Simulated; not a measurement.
# In2Sb2, PBE with spin-orbit coupling: a self-consistent calculation at fixed positions

Program: an electronic-structure code (development build), plane waves with its own PAW datasets. The cell is strained, with displaced atoms. It was generated, and needn't be a real material.

## Input

Lengths are in Å, energies in eV and positions fractional. Keys for the starting density, mixing and convergence are left out.

```yaml
crystal:
  lattice:
    - [-6.706583, 3.280497, 3.367539]
    - [3.381196, 0.133012, 3.290336]
    - [3.417739, 3.312924, 0.096469]
  atoms:
    - { symbol: In, position: [0.024264, 0.000496, 0.975051] }
    - { symbol: In, position: [0.503257, 0.501427, 0.482982] }
    - { symbol: Sb, position: [0.108901, 0.409417, 0.290193] }
    - { symbol: Sb, position: [0.645174, 0.839246, 0.909597] }
kpoints:
  mp_grid: { grid: [3, 5, 5], shift: [0.5, 0.0, 0.5] }
magnetization:
  noncollinear: true
  spin_orbit: true
scf:
  occupations: { method: fermi_dirac }
hamiltonian:
  pseudopotentials: { kind: paw_fr }
  xc: pbe
basis:
  ecutwfc: 420
```

## Result

- Free energy: -24173.1986 eV per cell, -6043.2997 eV per atom (its zero depends on the PAW datasets)
- Energy extrapolated to zero smearing: -24173.1934 eV per cell
- Valence electrons: 56
- k-points at the start of the run: 38
- Spin: spinor wavefunctions, with every site's spin moment under 0.01 μB

Electrons near each atom are the smooth valence density's integral over a sphere (radii in Å: In 1.40, Sb 1.40). The spheres may overlap, only waves up to 11 Å⁻¹ are summed, and the values aren't ionic charges.

| Atom | Electrons |
|---|---|
| In 1 | 11.54 |
| In 2 | 11.40 |
| Sb 3 | 13.21 |
| Sb 4 | 13.13 |

Long-wave Fourier components of the smooth valence density, as its integral over the cell times exp(-iG·r), in electrons:

| h k l | d, Å | Re | Im |
|---|---|---|---|
| 1 0 0 | 7.716 | 2.03 | 0.66 |
| 1 -1 -1 | 4.101 | -0.89 | -0.98 |
| 0 1 1 | 3.929 | 14.8 | 23.3 |
| 0 0 1 | 3.919 | 6.29 | -4.14 |
| 0 1 0 | 3.900 | -3.34 | 3.32 |
| 2 0 0 | 3.858 | 17.2 | -23.8 |
| 1 0 -1 | 3.776 | 20.8 | 16.2 |
| 1 -1 0 | 3.721 | 18.0 | 18.3 |
| 2 -1 -1 | 3.376 | -3.45 | -1.20 |
| 1 1 0 | 3.282 | -2.83 | -1.31 |
| 1 0 1 | 3.267 | -0.46 | -1.69 |
| 1 1 1 | 3.106 | -3.82 | 2.31 |
| 2 0 -1 | 3.032 | 0.80 | -4.44 |
| 2 -1 0 | 2.984 | -5.53 | 3.61 |

This state isn't known to be the ground state.
